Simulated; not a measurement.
# Ba2B2O6Mg, r2SCAN: a self-consistent calculation at fixed positions

Program: an electronic-structure code (development build), plane waves with its own PAW datasets. The cell is strained, with displaced atoms. It was generated, and needn't be a real material.

## Input

Lengths are in Å, energies in eV and positions fractional. Keys for the starting density, mixing and convergence are left out.

```yaml
crystal:
  lattice:
    - [2.675576, 4.564628, -0.048941]
    - [-2.703154, 4.58055, -0.126964]
    - [0.089606, -3.153063, 5.459751]
  atoms:
    - { symbol: Ba, position: [0.232205, 0.228493, 0.675989] }
    - { symbol: Ba, position: [0.780327, 0.765083, 0.31579] }
    - { symbol: B, position: [0.406554, 0.413119, 0.228759] }
    - { symbol: B, position: [0.58682, 0.590733, 0.773212] }
    - { symbol: O, position: [0.267908, 0.70925, 0.232327] }
    - { symbol: O, position: [0.260591, 0.246972, 0.223588] }
    - { symbol: O, position: [0.694314, 0.264857, 0.223141] }
    - { symbol: O, position: [0.74211, 0.289703, 0.772204] }
    - { symbol: O, position: [0.293117, 0.732192, 0.774301] }
    - { symbol: O, position: [0.74245, 0.733075, 0.764527] }
    - { symbol: Mg, position: [0.000824, 0.99548, 0.002189] }
kpoints:
  mp_grid: { grid: [4, 4, 4], shift: [0.0, 0.0, 0.0] }
magnetization:
  spin_polarized: false
scf:
  occupations: { method: fermi_dirac }
  lower_state_search: "off"
hamiltonian:
  pseudopotentials: { kind: paw }
  xc: r2scan
basis:
  ecutwfc: 500
```

## Result

- Free energy: -17597.2319 eV per cell, -1599.7484 eV per atom (its zero depends on the PAW datasets)
- Energy extrapolated to zero smearing: -17597.2319 eV per cell
- Valence electrons: 72
- k-points at the start of the run: 36
- Spin: not polarised

Electrons near each atom are the smooth valence density's integral over a sphere (radii in Å: Ba 1.40, B 1.15, O 0.95, Mg 1.40). The spheres may overlap, only waves up to 11 Å⁻¹ are summed, and the values aren't ionic charges.

| Atom | Electrons |
|---|---|
| Ba 1 | 7.42 |
| Ba 2 | 7.42 |
| B 3 | 5.44 |
| B 4 | 5.32 |
| O 5 | 5.93 |
| O 6 | 5.90 |
| O 7 | 5.96 |
| O 8 | 5.90 |
| O 9 | 5.94 |
| O 10 | 5.91 |
| Mg 11 | 9.56 |

Long-wave Fourier components of the smooth valence density, as the integral over the cell of the density times exp(-iG·r), in electrons:

| h k l | d, Å | Re | Im |
|---|---|---|---|
| 0 0 1 | 5.396 | 8.07 | -0.22 |
| 1 0 0 | 4.453 | 2.03 | -0.26 |
| 1 1 -1 | 4.443 | 3.65 | 0.11 |
| 0 1 0 | 4.413 | 2.11 | 0.22 |
| 0 1 -1 | 4.109 | 9.30 | 0.47 |
| 1 0 -1 | 4.005 | 9.47 | -0.23 |
| 1 1 0 | 3.916 | 9.46 | 0.03 |
| 1 1 -2 | 3.090 | 1.70 | -0.59 |
| 1 0 1 | 3.054 | 1.29 | 0.32 |
| 0 1 1 | 2.986 | 1.72 | -0.76 |
| 0 1 -2 | 2.714 | 18.7 | 0.21 |
| 0 0 2 | 2.698 | -23.3 | -0.86 |
| 1 -1 0 | 2.688 | 6.60 | -1.06 |
| 1 2 -1 | 2.657 | 5.96 | 0.17 |

This state isn't known to be the ground state.
